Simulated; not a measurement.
# F6CaPb, a composed functional: a self-consistent calculation at fixed positions

Program: an electronic-structure code (development build), plane waves with its own PAW datasets. The cell matches entry 1537423 of the Crystallography Open Database, at 1.016 times its volume per atom.

## Input

Lengths are in Å, energies in eV and positions fractional. Keys for the starting density, mixing and convergence are left out.

```yaml
crystal:
  lattice:
    - [0.0, 4.261026, 4.261026]
    - [4.261026, 0.0, 4.261026]
    - [4.261026, 4.261026, 0.0]
  atoms:
    - { symbol: F, position: [0.75, 0.25, 0.25] }
    - { symbol: F, position: [0.25, 0.75, 0.25] }
    - { symbol: F, position: [0.25, 0.75, 0.75] }
    - { symbol: F, position: [0.75, 0.25, 0.75] }
    - { symbol: F, position: [0.25, 0.25, 0.75] }
    - { symbol: F, position: [0.75, 0.75, 0.25] }
    - { symbol: Ca, position: [0.5, 0.5, 0.5] }
    - { symbol: Pb, position: [0.0, 0.0, 0.0] }
kpoints:
  mp_grid: { grid: [4, 4, 4], shift: [0.0, 0.0, 0.0] }
magnetization:
  spin_polarized: false
scf:
  occupations: { method: fermi_dirac }
  lower_state_search: "off"
hamiltonian:
  pseudopotentials: { kind: paw }
  xc: { exchange: slater, correlation: pbe }
basis:
  ecutwfc: 420
```

## Result

- Free energy: -17966.9704 eV per cell, -2245.8713 eV per atom (its zero depends on the PAW datasets)
- Energy extrapolated to zero smearing: -17966.9704 eV per cell
- Valence electrons: 66
- k-points at the start of the run: 8
- Spin: not polarised

Electrons near each atom are the smooth valence density's integral over a sphere (radii in Å: F 0.96, Ca 1.40, Pb 1.40). The spheres may overlap, only waves up to 11 Å⁻¹ are summed, and the values aren't ionic charges.

| Atom | Electrons |
|---|---|
| F 1 | 6.65 |
| F 2 | 6.65 |
| F 3 | 6.65 |
| F 4 | 6.65 |
| F 5 | 6.65 |
| F 6 | 6.65 |
| Ca 7 | 8.93 |
| Pb 8 | 12.03 |

Long-wave Fourier components of the smooth valence density, as its integral over the cell times exp(-iG·r), in electrons:

| h k l | d, Å | Re | Im |
|---|---|---|---|
| 0 0 1 | 4.920 | 2.78 | 0.00 |
| 0 1 0 | 4.920 | 2.78 | 0.00 |
| 1 0 0 | 4.920 | 2.78 | 0.00 |
| 1 1 1 | 4.920 | 2.78 | 0.00 |
| 0 1 1 | 4.261 | 29.1 | 0.00 |
| 1 0 1 | 4.261 | 29.1 | 0.00 |
| 1 1 0 | 4.261 | 29.1 | 0.00 |
| 0 1 -1 | 3.013 | 2.08 | 0.00 |
| 1 0 -1 | 3.013 | 2.08 | 0.00 |
| 1 1 2 | 3.013 | 2.08 | 0.00 |
| 1 2 1 | 3.013 | 2.08 | 0.00 |
| 1 -1 0 | 3.013 | 2.08 | 0.00 |
| 2 1 1 | 3.013 | 2.08 | 0.00 |
| 0 1 2 | 2.570 | 1.36 | 0.00 |

This state isn't known to be the ground state.
